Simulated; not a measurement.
# O2Cs2Cu2, r2SCAN: a self-consistent calculation at fixed positions

Program: an electronic-structure code (development build), plane waves with its own PAW datasets. The cell is strained, with displaced atoms. It was generated, and needn't be a real material.

## Input

Lengths are in Å, energies in eV and positions fractional. Keys for the starting density, mixing and convergence are left out.

```yaml
crystal:
  lattice:
    - [-5.045768, 0.009827, 0.013574]
    - [-0.015743, -0.00779, 5.833255]
    - [-0.017763, 5.065322, 2.909868]
  atoms:
    - { symbol: O, position: [0.749092, 0.125749, 0.738142] }
    - { symbol: O, position: [0.253441, 0.869853, 0.264872] }
    - { symbol: Cs, position: [0.753734, 0.677111, 0.647442] }
    - { symbol: Cs, position: [0.247315, 0.326539, 0.345142] }
    - { symbol: Cu, position: [0.995936, 0.008907, 0.002812] }
    - { symbol: Cu, position: [0.499988, 0.003351, 0.001382] }
kpoints:
  mp_grid: { grid: [4, 4, 4], shift: [0.0, 0.0, 0.5] }
magnetization:
  spin_polarized: false
scf:
  occupations: { method: fermi_dirac }
  lower_state_search: "off"
hamiltonian:
  pseudopotentials: { kind: paw }
  xc: r2scan
basis:
  ecutwfc: 500
```

## Result

- Free energy: -25772.6142 eV per cell, -4295.4357 eV per atom (its zero depends on the PAW datasets)
- Energy extrapolated to zero smearing: -25772.6141 eV per cell
- Valence electrons: 68
- k-points at the start of the run: 32
- Spin: not polarised

Electrons near each atom are the smooth valence density's integral over a sphere (radii in Å: O 0.95, Cs 1.40, Cu 1.40). The spheres may overlap, only waves up to 11 Å⁻¹ are summed, and the values aren't ionic charges.

| Atom | Electrons |
|---|---|
| O 1 | 5.68 |
| O 2 | 5.68 |
| Cs 3 | 6.69 |
| Cs 4 | 6.69 |
| Cu 5 | 19.09 |
| Cu 6 | 19.20 |

Long-wave Fourier components of the smooth valence density, as the integral over the cell of the density times exp(-iG·r), in electrons:

| h k l | d, Å | Re | Im |
|---|---|---|---|
| 0 0 1 | 5.069 | 26.3 | -0.60 |
| 0 1 0 | 5.062 | 36.7 | -1.15 |
| 0 1 1 | 5.050 | 36.2 | -1.81 |
| 1 0 0 | 5.046 | 0.08 | 0.44 |
| 1 0 1 | 3.583 | -16.8 | 0.30 |
| 1 1 1 | 3.581 | -0.51 | -0.20 |
| 1 1 0 | 3.579 | -0.18 | 0.01 |
| 1 0 -1 | 3.569 | 16.5 | 0.38 |
| 1 -1 0 | 3.569 | -0.22 | 1.16 |
| 1 -1 -1 | 3.558 | 0.14 | 1.09 |
| 0 1 -1 | 2.928 | 27.4 | -1.09 |
| 0 1 2 | 2.921 | 27.0 | -1.64 |
| 0 2 1 | 2.917 | 42.9 | -2.43 |
| 0 0 2 | 2.535 | 17.7 | -0.62 |

This state isn't known to be the ground state.
